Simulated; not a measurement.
# Bi2O4ClEu, PBE +U with spin-orbit coupling: a self-consistent calculation at fixed positions

Program: an electronic-structure code (development build), plane waves with its own PAW datasets. The cell is strained, with displaced atoms. It was generated, and needn't be a real material.

## Input

Lengths are in Å, energies in eV and positions fractional. Keys for the starting density, mixing and convergence are left out.

```yaml
crystal:
  lattice:
    - [3.832046, -0.009564, -0.074637]
    - [-0.009564, 3.799682, -0.018787]
    - [-0.171803, -0.043245, 9.228745]
  atoms:
    - { symbol: Bi, position: [0.54808, 0.513042, 0.722348] }
    - { symbol: Bi, position: [0.438845, 0.519896, 0.269797] }
    - { symbol: O, position: [0.459306, 0.985616, 0.861575] }
    - { symbol: O, position: [0.958723, 0.513534, 0.847417] }
    - { symbol: O, position: [0.485801, 0.997551, 0.158988] }
    - { symbol: O, position: [0.015022, 0.535429, 0.136798] }
    - { symbol: Cl, position: [0.985293, 0.987878, 0.493576] }
    - { symbol: Eu, position: [0.020569, 0.016866, 0.993535], spin: 7, spin_axis: [-0.62362, -0.5223, -0.58163] }
kpoints:
  mp_grid: { grid: [5, 5, 2], shift: [0.5, 0.5, 0.0] }
magnetization:
  noncollinear: true
  spin_orbit: true
scf:
  occupations: { method: fermi_dirac }
hamiltonian:
  pseudopotentials: { kind: paw_fr }
  xc: pbe
  hubbard: { projectors: atomic, sites: [{ species: Eu, l: f, u_eff: 7.34 }] }
basis:
  ecutwfc: 420
```

## Result

- Free energy: -37003.2848 eV per cell, -4625.4106 eV per atom (its zero depends on the PAW datasets)
- Energy extrapolated to zero smearing: -37003.2848 eV per cell
- Valence electrons: 78
- k-points at the start of the run: 50
- Spin: spinor wavefunctions
- Total spin moment of the cell: about (-3.6, -4.7, -0.4) μB

Electrons near each atom are the smooth valence density's integral over a sphere (radii in Å: Bi 1.40, O 0.95, Cl 1.28, Eu 1.40). The spheres may overlap, only waves up to 11 Å⁻¹ are summed, and the values aren't ionic charges. The spin moments are the program's own, under a smooth weight round each atom that overlaps its neighbours', so an atom can show some of a neighbour's spin and they needn't add up to the total.

| Atom | Electrons | Spin moment (x, y, z), μB |
|---|---|---|
| Bi 1 | 12.95 | 0.00, 0.00, 0.00 |
| Bi 2 | 12.96 | 0.00, 0.00, 0.00 |
| O 3 | 5.73 | -0.07, -0.10, -0.01 |
| O 4 | 5.81 | -0.04, -0.05, -0.01 |
| O 5 | 5.74 | -0.03, -0.03, 0.00 |
| O 6 | 5.77 | -0.04, -0.06, -0.01 |
| Cl 7 | 6.18 | 0.00, 0.00, 0.00 |
| Eu 8 | 14.91 | -3.45, -4.51, -0.41 |

Eigenvalues of the Hubbard occupation matrices (spin and orbital together):

- Eu 8 4f: 0.01 0.01 0.01 0.01 0.01 0.01 0.03 0.06 1.00 1.00 1.00 1.00 1.00 1.00

Long-wave Fourier components of the smooth valence density, as the integral over the cell of the density times exp(-iG·r), in electrons:

| h k l | d, Å | Re | Im |
|---|---|---|---|
| 0 0 1 | 9.223 | 19.2 | 0.14 |
| 0 0 2 | 4.612 | -8.55 | 0.58 |
| 1 0 0 | 3.830 | -2.18 | -2.74 |
| 0 1 0 | 3.800 | -2.99 | 3.20 |
| 1 0 -1 | 3.586 | 16.3 | -3.24 |
| 0 1 -1 | 3.525 | 8.60 | 0.03 |
| 0 1 1 | 3.501 | 9.87 | -0.94 |
| 1 0 1 | 3.490 | 2.77 | -1.64 |
| 0 0 3 | 3.074 | -3.81 | 1.70 |
| 1 0 -2 | 3.003 | 26.8 | -1.39 |
| 0 1 -2 | 2.947 | 26.6 | -4.79 |
| 0 1 2 | 2.918 | 27.0 | -0.40 |
| 1 0 2 | 2.893 | 27.2 | 0.97 |
| 1 -1 0 | 2.704 | 8.08 | -1.25 |

This state isn't known to be the ground state.
